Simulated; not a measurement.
# IrMn3N, a composed functional: a self-consistent calculation at fixed positions

Program: an electronic-structure code (development build), plane waves with its own PAW datasets. The cell is strained, with displaced atoms. It was generated, and needn't be a real material.

## Input

Lengths are in Å, energies in eV and positions fractional. Keys for the starting density, mixing and convergence are left out.

```yaml
crystal:
  lattice:
    - [3.980173, 0.041094, 0.043263]
    - [0.041094, 4.059702, -0.030188]
    - [0.043263, -0.030188, 4.026291]
  atoms:
    - { symbol: Ir, position: [0.000673, 0.045311, 0.997615], spin: 1.0 }
    - { symbol: Mn, position: [0.973649, 0.486584, 0.469988], spin: -4.5 }
    - { symbol: Mn, position: [0.457659, 0.985876, 0.549813], spin: 4.5 }
    - { symbol: Mn, position: [0.52385, 0.490663, 0.044257], spin: -4.5 }
    - { symbol: "N", position: [0.475875, 0.50532, 0.514812] }
kpoints:
  mp_grid: { grid: [3, 3, 3], shift: [0, 0, 0] }
magnetization:
  spin_polarized: true
scf:
  occupations: { method: fermi_dirac }
hamiltonian:
  pseudopotentials: { kind: paw }
  xc: { preset: r2scan0, exx: 0.145 }
basis:
  ecutwfc: 500
```

## Result

The hybrid ran on the mesh above. Its free energy and density were then corrected to a 5×5×5 mesh, by adding the change that an r2SCAN run showed between the two meshes.

- Free energy: -24041.9351 eV per cell, -4808.3870 eV per atom (its zero depends on the PAW datasets)
- Valence electrons: 67
- k-points at the start of the run: 14
- Spin: collinear
- Total spin moment of the cell: about -4.2 μB

Electrons near each atom are the smooth valence density's integral over a sphere (radii in Å: Ir 1.40, Mn 1.40, N 1.02). The spheres may overlap, only waves up to 11 Å⁻¹ are summed, and the values aren't ionic charges. The spin moments are the program's own, from other spheres that don't overlap.

| Atom | Electrons | Spin moment, μB |
|---|---|---|
| Ir 1 | 16.05 | -0.26 |
| Mn 2 | 14.67 | -3.50 |
| Mn 3 | 14.58 | 3.40 |
| Mn 4 | 14.68 | -3.41 |
| N 5 | 5.15 | 0.03 |

Long-wave Fourier components of the smooth valence density, as its integral over the cell times exp(-iG·r), in electrons:

| h k l | d, Å | Re | Im |
|---|---|---|---|
| 0 1 0 | 4.059 | -3.90 | -4.12 |
| 0 0 1 | 4.025 | -3.00 | -1.29 |
| 1 0 0 | 3.979 | -2.93 | -0.05 |
| 0 1 -1 | 2.880 | 3.67 | -11.0 |
| 1 1 0 | 2.871 | 3.25 | -9.28 |
| 1 0 1 | 2.861 | 4.32 | 0.52 |
| 0 1 1 | 2.837 | 2.44 | 4.15 |
| 1 -1 0 | 2.812 | 2.18 | -1.40 |
| 1 0 -1 | 2.799 | 0.99 | 5.01 |
| 1 1 1 | 2.343 | 28.9 | -1.14 |
| 1 -1 1 | 2.334 | 28.8 | -1.06 |
| 1 1 -1 | 2.332 | 28.2 | 4.76 |
| 1 -1 -1 | 2.278 | 28.6 | 4.81 |
| 0 2 0 | 2.029 | 29.6 | 0.24 |

This state isn't known to be the ground state.
